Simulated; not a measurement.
# Ge2Ni8Zr2Mg2Sn2, a composed functional: a self-consistent calculation at fixed positions

Program: an electronic-structure code (development build), plane waves with its own PAW datasets. The cell is a stack of two films. It was generated, and needn't be a real material.

## Input

Lengths are in Å, energies in eV and positions fractional. Keys for the starting density, mixing and convergence are left out.

```yaml
crystal:
  lattice:
    - [4.253432, -0.093689, -0.019937]
    - [2.04558, 3.764451, -0.007894]
    - [-0.06839, 0.008219, 14.89589]
  atoms:
    - { symbol: Ge, position: [0.207655, 0.499253, 0.03606] }
    - { symbol: Ge, position: [0.603755, 0.818378, 0.265246] }
    - { symbol: Ni, position: [0.226777, 0.442241, 0.197382] }
    - { symbol: Ni, position: [0.527929, 0.773149, 0.435043] }
    - { symbol: Ni, position: [0.521861, 0.707439, 0.079379] }
    - { symbol: Ni, position: [0.848858, 0.098879, 0.308963] }
    - { symbol: Zr, position: [0.921, 0.113305, 0.15318] }
    - { symbol: Zr, position: [0.269953, 0.428754, 0.365612] }
    - { symbol: Mg, position: [0.16115, 0.993593, 0.644293] }
    - { symbol: Mg, position: [0.390804, 0.350518, 0.890905] }
    - { symbol: Sn, position: [0.446975, 0.35699, 0.530884] }
    - { symbol: Sn, position: [0.790892, 0.655972, 0.768639] }
    - { symbol: Ni, position: [0.847234, 0.623764, 0.571934] }
    - { symbol: Ni, position: [0.12126, 0.079976, 0.823754] }
    - { symbol: Ni, position: [0.364877, 0.383462, 0.693441] }
    - { symbol: Ni, position: [0.823364, 0.60806, 0.957202] }
kpoints:
  mp_grid: { grid: [5, 5, 2], shift: [0.5, 0.5, 0.0] }
magnetization:
  spin_polarized: false
scf:
  occupations: { method: fermi_dirac, width: 0.0188 }
  lower_state_search: "off"
hamiltonian:
  pseudopotentials: { kind: paw }
  xc: { exchange: { pbe: 0.63, slater: 0.37 }, correlation: lyp }
basis:
  ecutwfc: 420
```

## Result

- Free energy: -78904.3634 eV per cell, -4931.5227 eV per atom (its zero depends on the PAW datasets)
- Energy extrapolated to zero smearing: -78904.3566 eV per cell
- Valence electrons: 244
- k-points at the start of the run: 26
- Spin: not polarised

Electrons near each atom are the smooth valence density's integral over a sphere (radii in Å: Ge 1.40, Ni 1.38, Zr 1.40, Mg 1.40, Sn 1.40). The spheres may overlap, only waves up to 11 Å⁻¹ are summed, and the values aren't ionic charges.

| Atom | Electrons |
|---|---|
| Ge 1 | 14.31 |
| Ge 2 | 13.58 |
| Ni 3 | 18.12 |
| Ni 4 | 17.93 |
| Ni 5 | 18.28 |
| Ni 6 | 18.38 |
| Zr 7 | 10.39 |
| Zr 8 | 10.45 |
| Mg 9 | 9.31 |
| Mg 10 | 9.46 |
| Sn 11 | 12.79 |
| Sn 12 | 12.50 |
| Ni 13 | 17.87 |
| Ni 14 | 17.74 |
| Ni 15 | 17.85 |
| Ni 16 | 18.33 |

Long-wave Fourier components of the smooth valence density, as its integral over the cell times exp(-iG·r), in electrons:

| h k l | d, Å | Re | Im |
|---|---|---|---|
| 0 0 1 | 14.895 | 2.30 | -8.74 |
| 0 0 2 | 7.448 | -9.97 | -7.39 |
| 0 0 3 | 4.965 | 4.70 | 4.70 |
| 0 1 0 | 3.809 | -39.9 | 14.0 |
| 1 0 0 | 3.782 | -11.2 | -7.17 |
| 0 0 4 | 3.724 | 4.99 | -13.8 |
| 0 1 1 | 3.691 | -3.66 | -6.40 |
| 0 1 -1 | 3.689 | -21.8 | 10.4 |
| 1 0 -1 | 3.673 | 3.32 | -20.3 |
| 1 0 1 | 3.658 | 26.4 | 3.92 |
| 1 1 0 | 3.645 | -29.1 | -1.38 |
| 1 1 -1 | 3.547 | -11.0 | 3.89 |
| 1 1 1 | 3.534 | 5.45 | -17.0 |
| 0 1 2 | 3.392 | -26.6 | 54.8 |

This state isn't known to be the ground state.
